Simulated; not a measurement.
# Se2Na2Cu2, a composed functional: a self-consistent calculation at fixed positions

Program: an electronic-structure code (development build), plane waves with its own PAW datasets. The cell is strained, with displaced atoms. It was generated, and needn't be a real material.

## Input

Lengths are in Å, energies in eV and positions fractional. Keys for the starting density, mixing and convergence are left out.

```yaml
crystal:
  lattice:
    - [4.094509, 0.010741, -0.032367]
    - [0.010741, 4.243287, -0.033822]
    - [-0.05384, -0.056261, 7.164158]
  atoms:
    - { symbol: Se, position: [0.242894, 0.265484, 0.725164] }
    - { symbol: Se, position: [0.724326, 0.742534, 0.286911] }
    - { symbol: Na, position: [0.230448, 0.27456, 0.142166] }
    - { symbol: Na, position: [0.78215, 0.763553, 0.844064] }
    - { symbol: Cu, position: [0.779041, 0.240319, 0.502031] }
    - { symbol: Cu, position: [0.190433, 0.722437, 0.498205] }
kpoints:
  mp_grid: { grid: [5, 4, 3], shift: [0.0, 0.0, 0.0] }
magnetization:
  spin_polarized: false
scf:
  occupations: { method: fermi_dirac, width: 0.0381 }
  lower_state_search: "off"
hamiltonian:
  pseudopotentials: { kind: paw }
  xc: { exchange: { rpbe: 0.31, b88: 0.69 }, correlation: pbe }
basis:
  ecutwfc: 420
```

## Result

- Free energy: -27203.5517 eV per cell, -4533.9253 eV per atom (its zero depends on the PAW datasets)
- Energy extrapolated to zero smearing: -27203.5503 eV per cell
- Valence electrons: 88
- k-points at the start of the run: 31
- Spin: not polarised

Electrons near each atom are the smooth valence density's integral over a sphere (radii in Å: Se 1.40, Na 1.40, Cu 1.40). The spheres may overlap, only waves up to 11 Å⁻¹ are summed, and the values aren't ionic charges.

| Atom | Electrons |
|---|---|
| Se 1 | 15.10 |
| Se 2 | 15.11 |
| Na 3 | 8.24 |
| Na 4 | 8.24 |
| Cu 5 | 18.44 |
| Cu 6 | 18.45 |

Long-wave Fourier components of the smooth valence density, as the integral over the cell of the density times exp(-iG·r), in electrons:

| h k l | d, Å | Re | Im |
|---|---|---|---|
| 0 0 1 | 7.163 | -32.0 | 0.68 |
| 0 1 0 | 4.243 | -4.25 | -0.12 |
| 1 0 0 | 4.094 | 9.85 | 0.61 |
| 0 1 -1 | 3.676 | -11.2 | -1.96 |
| 0 1 1 | 3.626 | 14.5 | -0.37 |
| 0 0 2 | 3.581 | 4.54 | 1.31 |
| 1 0 -1 | 3.578 | -18.8 | -5.14 |
| 1 0 1 | 3.531 | 4.98 | 0.67 |
| 1 1 0 | 2.954 | -7.55 | 6.21 |
| 1 -1 0 | 2.939 | 6.03 | 4.39 |
| 0 1 -2 | 2.758 | 20.2 | -2.17 |
| 1 1 -1 | 2.752 | -25.6 | -3.63 |
| 1 -1 -1 | 2.719 | 29.0 | -0.95 |
| 1 -1 1 | 2.719 | 32.3 | 0.20 |

This state isn't known to be the ground state.
